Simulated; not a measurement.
# K3Au3Sb2, PBE: a self-consistent calculation at fixed positions

Program: an electronic-structure code (development build), plane waves with its own PAW datasets. The cell is strained, with displaced atoms. It was generated, and needn't be a real material.

## Input

Lengths are in Å, energies in eV and positions fractional. Keys for the starting density, mixing and convergence are left out.

```yaml
crystal:
  lattice:
    - [6.31032, -0.005825, 0.002484]
    - [-3.160205, 5.460107, -0.008124]
    - [-3.153966, 1.81278, 7.340758]
  atoms:
    - { symbol: K, position: [0.501002, 0.532358, 0.501466] }
    - { symbol: Au, position: [0.501846, 0.999116, 0.018904] }
    - { symbol: Au, position: [0.976367, 0.477655, 0.996556] }
    - { symbol: Au, position: [0.489193, 0.469692, 0.028572] }
    - { symbol: Sb, position: [0.261493, 0.734916, 0.732909] }
    - { symbol: Sb, position: [0.748149, 0.248874, 0.278029] }
    - { symbol: K, position: [0.068482, 0.882432, 0.266565] }
    - { symbol: K, position: [0.921359, 0.073987, 0.795806] }
kpoints:
  mp_grid: { grid: [4, 4, 3], shift: [0.5, 0.5, 0.5] }
magnetization:
  spin_polarized: false
scf:
  occupations: { method: fermi_dirac }
  lower_state_search: "off"
hamiltonian:
  pseudopotentials: { kind: paw }
  xc: pbe
basis:
  ecutwfc: 420
```

## Result

- Free energy: -57033.6979 eV per cell, -7129.2122 eV per atom (its zero depends on the PAW datasets)
- Energy extrapolated to zero smearing: -57033.6974 eV per cell
- Valence electrons: 114
- k-points at the start of the run: 24
- Spin: not polarised

Electrons near each atom are the smooth valence density's integral over a sphere (radii in Å: K 1.40, Au 1.40, Sb 1.40). The spheres may overlap, only waves up to 11 Å⁻¹ are summed, and the values aren't ionic charges.

| Atom | Electrons |
|---|---|
| K 1 | 7.80 |
| Au 2 | 17.79 |
| Au 3 | 17.78 |
| Au 4 | 17.89 |
| Sb 5 | 13.14 |
| Sb 6 | 13.28 |
| K 7 | 7.84 |
| K 8 | 7.84 |

Long-wave Fourier components of the smooth valence density, as its integral over the cell times exp(-iG·r), in electrons:

| h k l | d, Å | Re | Im |
|---|---|---|---|
| 0 0 1 | 7.344 | 41.7 | -4.85 |
| 1 -1 -1 | 5.304 | -4.46 | -1.01 |
| 0 1 0 | 5.300 | -12.1 | -2.22 |
| 1 0 0 | 5.298 | -11.7 | 1.95 |
| 1 -1 0 | 4.901 | -26.4 | 0.83 |
| 1 0 -1 | 4.892 | -25.1 | -2.00 |
| 0 1 1 | 4.885 | -23.8 | -6.84 |
| 0 1 -1 | 3.882 | 8.37 | -6.35 |
| 1 -1 -2 | 3.877 | 7.98 | 0.67 |
| 1 0 1 | 3.876 | 8.83 | 5.07 |
| 0 0 2 | 3.672 | 14.9 | -1.76 |
| 1 -1 1 | 3.434 | -26.6 | -0.94 |
| 1 0 -2 | 3.430 | -18.9 | -10.5 |
| 0 1 2 | 3.424 | -19.6 | -0.06 |

This state isn't known to be the ground state.
